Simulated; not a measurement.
# Co2O6BaPr, PBE: a self-consistent calculation at fixed positions

Program: an electronic-structure code (development build), plane waves with its own PAW datasets. The cell is strained, with displaced atoms. It was generated, and needn't be a real material.

## Input

Lengths are in Å, energies in eV and positions fractional. Keys for the starting density, mixing and convergence are left out.

```yaml
crystal:
  lattice:
    - [3.944698, 0.030524, -0.044582]
    - [0.030524, 4.137337, -0.040271]
    - [-0.087056, -0.078638, 7.868661]
  atoms:
    - { symbol: Co, position: [0.547273, 0.492422, 0.262536] }
    - { symbol: Co, position: [0.510333, 0.457861, 0.764182] }
    - { symbol: O, position: [0.517321, 0.027464, 0.219524] }
    - { symbol: O, position: [0.958171, 0.480354, 0.231875] }
    - { symbol: O, position: [0.469683, 0.964354, 0.777266] }
    - { symbol: O, position: [0.027955, 0.434519, 0.776792] }
    - { symbol: Ba, position: [0.99107, 0.045423, 0.002453] }
    - { symbol: Pr, position: [0.018611, 0.050346, 0.523405] }
    - { symbol: O, position: [0.434589, 0.516011, 0.005937] }
    - { symbol: O, position: [0.510795, 0.500603, 0.511416] }
kpoints:
  mp_grid: { grid: [5, 4, 3], shift: [0.5, 0.0, 0.5] }
magnetization:
  spin_polarized: false
scf:
  occupations: { method: fermi_dirac }
  lower_state_search: "off"
hamiltonian:
  pseudopotentials: { kind: paw }
  xc: pbe
basis:
  ecutwfc: 420
```

## Result

- Free energy: -26541.0216 eV per cell, -2654.1022 eV per atom (its zero depends on the PAW datasets)
- Energy extrapolated to zero smearing: -26540.6704 eV per cell
- Valence electrons: 93
- k-points at the start of the run: 31
- Spin: not polarised

Electrons near each atom are the smooth valence density's integral over a sphere (radii in Å: Co 1.39, O 0.95, Ba 1.40, Pr 1.40). The spheres may overlap, only waves up to 11 Å⁻¹ are summed, and the values aren't ionic charges.

| Atom | Electrons |
|---|---|
| Co 1 | 17.57 |
| Co 2 | 17.11 |
| O 3 | 5.54 |
| O 4 | 5.69 |
| O 5 | 5.57 |
| O 6 | 5.63 |
| Ba 7 | 7.55 |
| Pr 8 | 10.21 |
| O 9 | 5.55 |
| O 10 | 5.59 |

Long-wave Fourier components of the smooth valence density, as its integral over the cell times exp(-iG·r), in electrons:

| h k l | d, Å | Re | Im |
|---|---|---|---|
| 0 0 1 | 7.866 | 1.36 | 1.69 |
| 0 1 0 | 4.136 | -24.9 | -10.4 |
| 1 0 0 | 3.944 | -24.4 | 2.71 |
| 0 0 2 | 3.933 | -24.2 | 1.48 |
| 0 1 -1 | 3.691 | -4.29 | -0.84 |
| 0 1 1 | 3.632 | 1.02 | 2.25 |
| 1 0 -1 | 3.557 | -8.93 | -1.82 |
| 1 0 1 | 3.494 | 4.33 | -1.24 |
| 0 1 -2 | 2.878 | 22.7 | 8.78 |
| 1 1 0 | 2.876 | 23.6 | -5.77 |
| 1 -1 0 | 2.833 | 22.3 | -2.47 |
| 0 1 2 | 2.823 | 22.4 | -1.37 |
| 1 0 -2 | 2.816 | 22.8 | -2.16 |
| 1 0 2 | 2.755 | 22.3 | -9.94 |

This state isn't known to be the ground state.
